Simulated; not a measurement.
# F6KRb2Bi, r2SCAN: a self-consistent calculation at fixed positions

Program: an electronic-structure code (development build), plane waves with its own PAW datasets. The cell is a known structure type with other elements put in, at an estimated volume, with no exact symmetry. It was generated, and needn't be a real material.

## Input

Lengths are in Å, energies in eV and positions fractional. Keys for the starting density, mixing and convergence are left out.

```yaml
crystal:
  lattice:
    - [-0.06965241, 4.86054976, 4.78666038]
    - [4.61136248, -0.01051093, 4.7275189]
    - [4.48416298, 4.67420778, 0.11668957]
  atoms:
    - { symbol: F, position: [0.714113, 0.241978, 0.217379] }
    - { symbol: F, position: [0.231606, 0.759628, 0.199907] }
    - { symbol: F, position: [0.215616, 0.799699, 0.763066] }
    - { symbol: F, position: [0.722444, 0.256754, 0.786824] }
    - { symbol: F, position: [0.228868, 0.189535, 0.807184] }
    - { symbol: F, position: [0.800692, 0.772466, 0.210352] }
    - { symbol: K, position: [0.459431, 0.499944, 0.518585] }
    - { symbol: Rb, position: [0.232516, 0.328833, 0.19861] }
    - { symbol: Rb, position: [0.732137, 0.792508, 0.767738] }
    - { symbol: Bi, position: [0.017833, 0.965167, 0.030286] }
kpoints:
  mp_grid: { grid: [3, 4, 4], shift: [0.5, 0.5, 0.0] }
magnetization:
  spin_polarized: false
scf:
  occupations: { method: fermi_dirac }
  lower_state_search: "off"
hamiltonian:
  pseudopotentials: { kind: paw }
  xc: r2scan
basis:
  ecutwfc: 500
```

## Result

- Free energy: -25375.2869 eV per cell, -2537.5287 eV per atom (its zero depends on the PAW datasets)
- Energy extrapolated to zero smearing: -25375.2869 eV per cell
- Valence electrons: 84
- k-points at the start of the run: 24
- Spin: not polarised

Electrons near each atom are the smooth valence density's integral over a sphere (radii in Å: F 0.96, K 1.40, Rb 1.40, Bi 1.40). The spheres may overlap, only waves up to 11 Å⁻¹ are summed, and the values aren't ionic charges.

| Atom | Electrons |
|---|---|
| F 1 | 6.73 |
| F 2 | 6.88 |
| F 3 | 6.79 |
| F 4 | 6.69 |
| F 5 | 6.78 |
| F 6 | 6.82 |
| K 7 | 7.89 |
| Rb 8 | 7.45 |
| Rb 9 | 7.43 |
| Bi 10 | 13.55 |

Long-wave Fourier components of the smooth valence density, as its integral over the cell times exp(-iG·r), in electrons:

| h k l | d, Å | Re | Im |
|---|---|---|---|
| 1 0 0 | 5.524 | 7.11 | -3.21 |
| 0 1 0 | 5.438 | 8.67 | 2.84 |
| 1 1 1 | 5.417 | 12.9 | -0.65 |
| 0 0 1 | 5.242 | 16.5 | -0.89 |
| 1 0 1 | 4.767 | 18.2 | -5.58 |
| 1 1 0 | 4.696 | 19.8 | 8.24 |
| 0 1 1 | 4.579 | 18.9 | 4.34 |
| 2 1 1 | 3.410 | 12.0 | 2.20 |
| 1 -1 0 | 3.375 | 11.1 | -5.64 |
| 1 2 1 | 3.301 | 12.6 | -3.25 |
| 0 1 -1 | 3.284 | 11.7 | -3.06 |
| 1 0 -1 | 3.256 | 12.3 | 2.43 |
| 1 1 2 | 3.235 | 13.6 | -7.60 |
| 2 0 1 | 2.921 | -1.28 | -7.51 |

This state isn't known to be the ground state.
